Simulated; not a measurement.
# O4Ni2Na2, r2SCAN: a self-consistent calculation at fixed positions

Program: an electronic-structure code (development build), plane waves with its own PAW datasets. The cell matches entry 4124638 of the Crystallography Open Database, at 1.008 times its volume per atom.

## Input

Lengths are in Å, energies in eV and positions fractional. Keys for the starting density, mixing and convergence are left out.

```yaml
crystal:
  lattice:
    - [4.63566727, 1.43402374, -5.25073309]
    - [2.6724988, -1.43402374, 0.0]
    - [0.70933032, 1.43402374, 5.25073309]
  atoms:
    - { symbol: O, position: [0.2415, 0.278, 0.0365] }
    - { symbol: O, position: [0.7415, 0.278, 0.5365] }
    - { symbol: O, position: [0.2585, 0.722, 0.4635] }
    - { symbol: O, position: [0.7585, 0.722, 0.9635] }
    - { symbol: Ni, position: [0.0, 0.0, 0.0] }
    - { symbol: Ni, position: [0.5, 0.0, 0.5] }
    - { symbol: Na, position: [0.0, 0.5, 0.5] }
    - { symbol: Na, position: [0.5, 0.5, 0.0] }
kpoints:
  mp_grid: { grid: [4, 7, 4], shift: [0.0, 0.5, 0.0] }
magnetization:
  spin_polarized: true
scf:
  occupations: { method: fermi_dirac }
hamiltonian:
  pseudopotentials: { kind: paw }
  xc: r2scan
basis:
  ecutwfc: 500
```

## Result

- Free energy: -16942.7809 eV per cell, -2117.8476 eV per atom (its zero depends on the PAW datasets)
- Energy extrapolated to zero smearing: -16942.7636 eV per cell
- Valence electrons: 78
- k-points at the start of the run: 58
- Spin: collinear
- Total spin moment of the cell: about 2.0 μB

Electrons near each atom are the smooth valence density's integral over a sphere (radii in Å: O 0.95, Ni 1.38, Na 1.40). The spheres may overlap, only waves up to 11 Å⁻¹ are summed, and the values aren't ionic charges. The spin moments are the program's own, from other spheres that don't overlap.

| Atom | Electrons | Spin moment, μB |
|---|---|---|
| O 1 | 5.67 | 0.04 |
| O 2 | 5.67 | 0.04 |
| O 3 | 5.67 | 0.04 |
| O 4 | 5.67 | 0.04 |
| Ni 5 | 17.99 | 0.89 |
| Ni 6 | 17.99 | 0.89 |
| Na 7 | 8.62 | 0.00 |
| Na 8 | 8.62 | 0.00 |

Long-wave Fourier components of the smooth valence density, as its integral over the cell times exp(-iG·r), in electrons:

| h k l | d, Å | Re | Im |
|---|---|---|---|
| 1 0 -1 | 5.251 | 22.4 | 0.00 |
| 2 1 0 | 2.648 | 13.7 | 0.00 |
| 2 0 -2 | 2.625 | 23.8 | 0.00 |
| 1 1 1 | 2.503 | 22.0 | 0.00 |
| 0 1 0 | 2.489 | 9.38 | 0.00 |
| 1 0 1 | 2.489 | 9.38 | 0.00 |
| 1 1 -1 | 2.418 | 21.0 | 0.00 |
| 2 0 0 | 2.418 | 21.0 | 0.00 |
| 3 1 -1 | 2.247 | 47.8 | 0.00 |
| 1 -1 -1 | 2.111 | 44.6 | 0.00 |
| 0 0 2 | 2.111 | 44.6 | 0.00 |
| 0 1 2 | 2.003 | 3.19 | 0.00 |
| 2 1 -2 | 1.987 | 5.74 | 0.00 |
| 3 0 -1 | 1.987 | 5.73 | 0.00 |

This state isn't known to be the ground state.
